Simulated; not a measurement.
# Th2Cl8, a composed functional: a self-consistent calculation at fixed positions

Program: an electronic-structure code (development build), plane waves with its own PAW datasets. The cell is strained, with displaced atoms. It was generated, and needn't be a real material.

## Input

Lengths are in Å, energies in eV and positions fractional. Keys for the starting density, mixing and convergence are left out.

```yaml
crystal:
  lattice:
    - [-4.134452, 4.5004, 3.88299]
    - [4.351124, -4.270769, 3.868284]
    - [4.116063, 4.252379, -3.622426]
  atoms:
    - { symbol: Th, position: [0.106383, 0.892674, 0.238557] }
    - { symbol: Th, position: [0.882033, 0.095944, 0.77731] }
    - { symbol: Cl, position: [0.340604, 0.763842, 0.592796] }
    - { symbol: Cl, position: [0.811054, 0.709497, 0.447988] }
    - { symbol: Cl, position: [0.750241, 0.758191, 0.95407] }
    - { symbol: Cl, position: [0.791867, 0.346011, 0.069616] }
    - { symbol: Cl, position: [0.651831, 0.249993, 0.471784] }
    - { symbol: Cl, position: [0.17961, 0.646346, 0.936319] }
    - { symbol: Cl, position: [0.269541, 0.166741, 0.029567] }
    - { symbol: Cl, position: [0.251383, 0.269902, 0.569736] }
kpoints:
  mp_grid: { grid: [3, 3, 3], shift: [0.0, 0.0, 0.5] }
magnetization:
  spin_polarized: false
scf:
  occupations: { method: fermi_dirac, width: 0.0126 }
  lower_state_search: "off"
hamiltonian:
  pseudopotentials: { kind: paw }
  xc: { exchange: r2scan, correlation: pbe }
basis:
  ecutwfc: 500
```

## Result

- Free energy: -35176.2563 eV per cell, -3517.6256 eV per atom (its zero depends on the PAW datasets)
- Energy extrapolated to zero smearing: -35176.2563 eV per cell
- Valence electrons: 80
- k-points at the start of the run: 14
- Spin: not polarised

Electrons near each atom are the smooth valence density's integral over a sphere (radii in Å: Th 1.40, Cl 1.28). The spheres may overlap, only waves up to 11 Å⁻¹ are summed, and the values aren't ionic charges.

| Atom | Electrons |
|---|---|
| Th 1 | 8.50 |
| Th 2 | 8.27 |
| Cl 3 | 6.19 |
| Cl 4 | 6.26 |
| Cl 5 | 6.38 |
| Cl 6 | 6.26 |
| Cl 7 | 6.20 |
| Cl 8 | 6.28 |
| Cl 9 | 6.29 |
| Cl 10 | 6.29 |

Long-wave Fourier components of the smooth valence density, as its integral over the cell times exp(-iG·r), in electrons:

| h k l | d, Å | Re | Im |
|---|---|---|---|
| 1 -1 0 | 6.099 | 3.29 | -7.69 |
| 0 0 1 | 6.057 | 2.40 | 3.09 |
| 1 0 0 | 5.970 | 11.6 | 0.16 |
| 0 1 0 | 5.876 | 7.91 | 0.99 |
| 0 1 -1 | 5.627 | -3.03 | 0.68 |
| 1 0 -1 | 5.550 | 9.22 | 2.18 |
| 1 -1 1 | 4.370 | -17.4 | 0.26 |
| 1 -1 -1 | 4.228 | 16.2 | 0.78 |
| 1 1 -1 | 3.866 | 1.40 | -1.93 |
| 1 0 1 | 3.577 | 6.82 | -1.17 |
| 0 1 1 | 3.517 | 1.05 | 0.98 |
| 2 -1 0 | 3.515 | 3.73 | -0.70 |
| 1 -2 0 | 3.458 | 6.96 | -0.50 |
| 1 -2 1 | 3.441 | -4.86 | -1.91 |

This state isn't known to be the ground state.
